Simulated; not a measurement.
# Fe2Sb4, HSE06: a self-consistent calculation at fixed positions

Program: an electronic-structure code (development build), plane waves with its own PAW datasets. The cell matches entry 9012544 of the Crystallography Open Database, at 0.969 times its volume per atom.

## Input

Lengths are in Å, energies in eV and positions fractional. Keys for the starting density, mixing and convergence are left out.

```yaml
crystal:
  lattice:
    - [5.77275524, 0.0, 0.0]
    - [0.0, 6.47029979, 0.0]
    - [0.0, 0.0, 3.16438594]
  atoms:
    - { symbol: Fe, position: [0.0, 0.0, 0.0], spin: 4.0 }
    - { symbol: Fe, position: [0.5, 0.5, 0.5], spin: -4.0 }
    - { symbol: Sb, position: [0.1883, 0.3564, 0.0] }
    - { symbol: Sb, position: [0.8117, 0.6436, 0.0] }
    - { symbol: Sb, position: [0.6883, 0.1436, 0.5] }
    - { symbol: Sb, position: [0.3117, 0.8564, 0.5] }
kpoints:
  mp_grid: { grid: [3, 3, 6], shift: [0, 0, 0] }
magnetization:
  spin_polarized: true
scf:
  occupations: { method: cold, width: 0.0117 }
hamiltonian:
  pseudopotentials: { kind: paw }
  xc: hse06
basis:
  ecutwfc: 420
```

## Result

- Free energy: -34912.2297 eV per cell, -5818.7050 eV per atom (its zero depends on the PAW datasets)
- Energy extrapolated to zero smearing: -34912.2298 eV per cell
- Valence electrons: 92
- k-points at the start of the run: 20
- Spin: collinear
- Total spin moment of the cell: about -0.1 μB

Electrons near each atom are the smooth valence density's integral over a sphere (radii in Å: Fe 1.40, Sb 1.40). The spheres may overlap, only waves up to 11 Å⁻¹ are summed, and the values aren't ionic charges. The spin moments are the program's own, from other spheres that don't overlap.

| Atom | Electrons | Spin moment, μB |
|---|---|---|
| Fe 1 | 15.93 | 2.40 |
| Fe 2 | 15.93 | -2.45 |
| Sb 3 | 13.25 | 0.03 |
| Sb 4 | 13.25 | 0.03 |
| Sb 5 | 13.25 | -0.03 |
| Sb 6 | 13.25 | -0.03 |

Long-wave Fourier components of the smooth valence density, as its integral over the cell times exp(-iG·r), in electrons:

| h k l | d, Å | Re | Im |
|---|---|---|---|
| 1 1 0 | 4.308 | 16.3 | 0.00 |
| 1 -1 0 | 4.308 | 16.3 | 0.00 |
| 0 2 0 | 3.235 | 15.2 | 0.00 |
| 2 0 0 | 2.886 | -2.19 | 0.00 |
| 0 1 1 | 2.843 | 1.24 | 0.00 |
| 0 1 -1 | 2.843 | 1.24 | 0.00 |
| 1 2 0 | 2.822 | 30.2 | 0.00 |
| 1 -2 0 | 2.822 | -30.2 | 0.00 |
| 1 0 1 | 2.775 | 34.5 | 0.00 |
| 1 0 -1 | 2.775 | 34.5 | 0.00 |
| 2 1 0 | 2.636 | -17.3 | 0.00 |
| 2 -1 0 | 2.636 | 17.3 | 0.00 |
| 1 1 1 | 2.550 | -22.2 | 0.00 |
| 1 1 -1 | 2.550 | -22.2 | 0.00 |

This state isn't known to be the ground state.
